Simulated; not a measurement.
# SmB6Fe3Pd, a composed functional +U: a self-consistent calculation at fixed positions

Program: an electronic-structure code (development build), plane waves with its own PAW datasets. The cell is a stack of two films. It was generated, and needn't be a real material.

## Input

Lengths are in Å, energies in eV and positions fractional. Keys for the starting density, mixing and convergence are left out.

```yaml
crystal:
  lattice:
    - [3.930917, -0.062074, 0.045788]
    - [-0.062074, 3.861715, 0.004109]
    - [0.097712, 0.008769, 8.45522]
  atoms:
    - { symbol: Sm, position: [0.618469, 0.626995, 0.357891], spin: 5.0 }
    - { symbol: B, position: [0.097283, 0.464365, 0.065499], spin: 0.0 }
    - { symbol: B, position: [0.116083, 0.829451, 0.1033], spin: 0.0 }
    - { symbol: B, position: [0.127863, 0.062794, 0.235987], spin: 0.0 }
    - { symbol: B, position: [0.068666, 0.185948, 0.446355], spin: 0.0 }
    - { symbol: B, position: [0.442634, 0.148057, 0.077097], spin: 0.0 }
    - { symbol: B, position: [0.8407, 0.13761, 0.085202], spin: 0.0 }
    - { symbol: Fe, position: [0.575185, 0.851775, 0.68434], spin: 4.0 }
    - { symbol: Fe, position: [0.161603, 0.388407, 0.678003], spin: 4.0 }
    - { symbol: Fe, position: [0.167545, 0.953538, 0.853733], spin: 4.0 }
    - { symbol: Pd, position: [0.666776, 0.43286, 0.878139], spin: 1.0 }
kpoints:
  mp_grid: { grid: [5, 5, 2], shift: [0.0, 0.0, 0.5] }
magnetization:
  spin_polarized: true
scf:
  occupations: { method: fermi_dirac }
hamiltonian:
  pseudopotentials: { kind: paw }
  xc: { exchange: { slater: 0.19, rpw86: 0.81 }, correlation: pbe }
  hubbard:
    projectors: all-electron-ortho-atomic
    sites:
      - { species: Fe, l: d, u: 7.08, j: 0.43 }
      - { species: Pd, l: d, u: 2.0, j: 0.47 }
      - { species: Sm, l: f, u: 7.11, j: 0.8 }
basis:
  ecutwfc: 420
```

## Result

- Free energy: -29592.1146 eV per cell, -2690.1922 eV per atom (its zero depends on the PAW datasets)
- Energy extrapolated to zero smearing: -29592.0455 eV per cell
- Valence electrons: 100
- k-points at the start of the run: 25
- Spin: collinear
- Total spin moment of the cell: about 2.5 μB

Electrons near each atom are the smooth valence density's integral over a sphere (radii in Å: Sm 1.40, B 1.15, Fe 1.40, Pd 1.40). The spheres may overlap, only waves up to 11 Å⁻¹ are summed, and the values aren't ionic charges. The spin moments are the program's own, from other spheres that don't overlap.

| Atom | Electrons | Spin moment, μB |
|---|---|---|
| Sm 1 | 13.59 | 5.06 |
| B 2 | 3.58 | 0.00 |
| B 3 | 4.21 | -0.02 |
| B 4 | 3.55 | -0.01 |
| B 5 | 2.65 | 0.10 |
| B 6 | 3.48 | -0.01 |
| B 7 | 3.83 | 0.00 |
| Fe 8 | 15.81 | -2.56 |
| Fe 9 | 15.81 | -2.56 |
| Fe 10 | 16.01 | 2.52 |
| Pd 11 | 17.72 | -0.03 |

Long-wave Fourier components of the smooth valence density, as its integral over the cell times exp(-iG·r), in electrons:

| h k l | d, Å | Re | Im |
|---|---|---|---|
| 0 0 1 | 8.454 | 6.70 | 31.2 |
| 0 0 2 | 4.227 | -18.9 | 11.6 |
| 1 0 0 | 3.929 | -7.62 | -0.87 |
| 0 1 0 | 3.860 | -5.76 | 3.52 |
| 1 0 1 | 3.595 | 13.7 | -1.94 |
| 1 0 -1 | 3.531 | -2.62 | 0.35 |
| 0 1 1 | 3.515 | 7.42 | -4.47 |
| 0 1 -1 | 3.508 | 1.98 | -8.60 |
| 1 0 2 | 2.912 | -6.91 | -0.19 |
| 0 1 2 | 2.854 | -5.34 | -9.97 |
| 0 1 -2 | 2.847 | 1.42 | -0.66 |
| 1 0 -2 | 2.845 | 13.5 | 8.56 |
| 0 0 3 | 2.818 | 9.76 | -2.23 |
| 1 -1 0 | 2.798 | 11.2 | 0.42 |

This state isn't known to be the ground state. An open f shell has many self-consistent states, and a run often ends in a higher one.
